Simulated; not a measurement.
# HfIr10, a composed functional: a self-consistent calculation at fixed positions

Program: an electronic-structure code (development build), plane waves with its own PAW datasets. The system is an isolated atom, molecule or cluster in a periodic box.

## Input

Lengths are in Å, energies in eV and positions fractional. Keys for the starting density, mixing and convergence are left out.

```yaml
crystal:
  lattice:
    - [15.771649, 0.0, 0.0]
    - [0.0, 15.771649, 0.0]
    - [0.0, 0.0, 15.771649]
  atoms:
    - { symbol: Hf, position: [0.5, 0.5, 0.5] }
    - { symbol: Ir, position: [0.5, 0.626205308, 0.626205308] }
    - { symbol: Ir, position: [0.5, 0.626205308, 0.373794692] }
    - { symbol: Ir, position: [0.373794692, 0.373794692, 0.5] }
    - { symbol: Ir, position: [0.626205308, 0.5, 0.373794692] }
    - { symbol: Ir, position: [0.373794692, 0.5, 0.626205308] }
    - { symbol: Ir, position: [0.373794692, 0.5, 0.373794692] }
    - { symbol: Ir, position: [0.626205308, 0.5, 0.626205308] }
    - { symbol: Ir, position: [0.5, 0.373794692, 0.626205308] }
    - { symbol: Ir, position: [0.5, 0.373794692, 0.373794692] }
    - { symbol: Ir, position: [0.373794692, 0.626205308, 0.5] }
kpoints:
  mp_grid: { grid: [1, 1, 1], shift: [0.0, 0.0, 0.0] }
magnetization:
  spin_polarized: false
scf:
  occupations: { method: methfessel_paxton, width: 0.1357 }
  lower_state_search: "off"
hamiltonian:
  pseudopotentials: { kind: paw }
  xc: { exchange: r2scan, correlation: pbe }
basis:
  ecutwfc: 500
```

## Result

- Free energy: -135158.3762 eV per cell, -12287.1251 eV per atom (its zero depends on the PAW datasets)
- Energy extrapolated to zero smearing: -135158.3757 eV per cell
- Valence electrons: 196
- k-points at the start of the run: 1
- Spin: not polarised

Electrons near each atom are the smooth valence density's integral over a sphere (radii in Å: Hf 1.40, Ir 1.40). The spheres may overlap, only waves up to 11 Å⁻¹ are summed, and the values aren't ionic charges.

| Atom | Electrons |
|---|---|
| Hf 1 | 23.95 |
| Ir 2 | 15.57 |
| Ir 3 | 15.57 |
| Ir 4 | 15.63 |
| Ir 5 | 15.56 |
| Ir 6 | 15.60 |
| Ir 7 | 15.60 |
| Ir 8 | 15.56 |
| Ir 9 | 15.57 |
| Ir 10 | 15.57 |
| Ir 11 | 15.63 |

Long-wave Fourier components of the smooth valence density, as its integral over the cell times exp(-iG·r), in electrons:

| h k l | d, Å | Re | Im |
|---|---|---|---|
| 0 0 1 | 15.772 | -152 | 0.00 |
| 0 1 0 | 15.772 | -162 | 0.00 |
| 1 0 0 | 15.772 | -162 | -23.8 |
| 0 1 1 | 11.152 | 126 | 0.00 |
| 0 1 -1 | 11.152 | 126 | 0.00 |
| 1 0 1 | 11.152 | 126 | 23.2 |
| 1 0 -1 | 11.152 | 126 | 23.2 |
| 1 1 0 | 11.152 | 133 | 16.3 |
| 1 -1 0 | 11.152 | 133 | 16.3 |
| 1 1 1 | 9.106 | -103 | -16.0 |
| 1 1 -1 | 9.106 | -103 | -16.0 |
| 1 -1 1 | 9.106 | -103 | -16.0 |
| 1 -1 -1 | 9.106 | -103 | -16.0 |
| 0 0 2 | 7.886 | 53.8 | 0.00 |

This state isn't known to be the ground state.
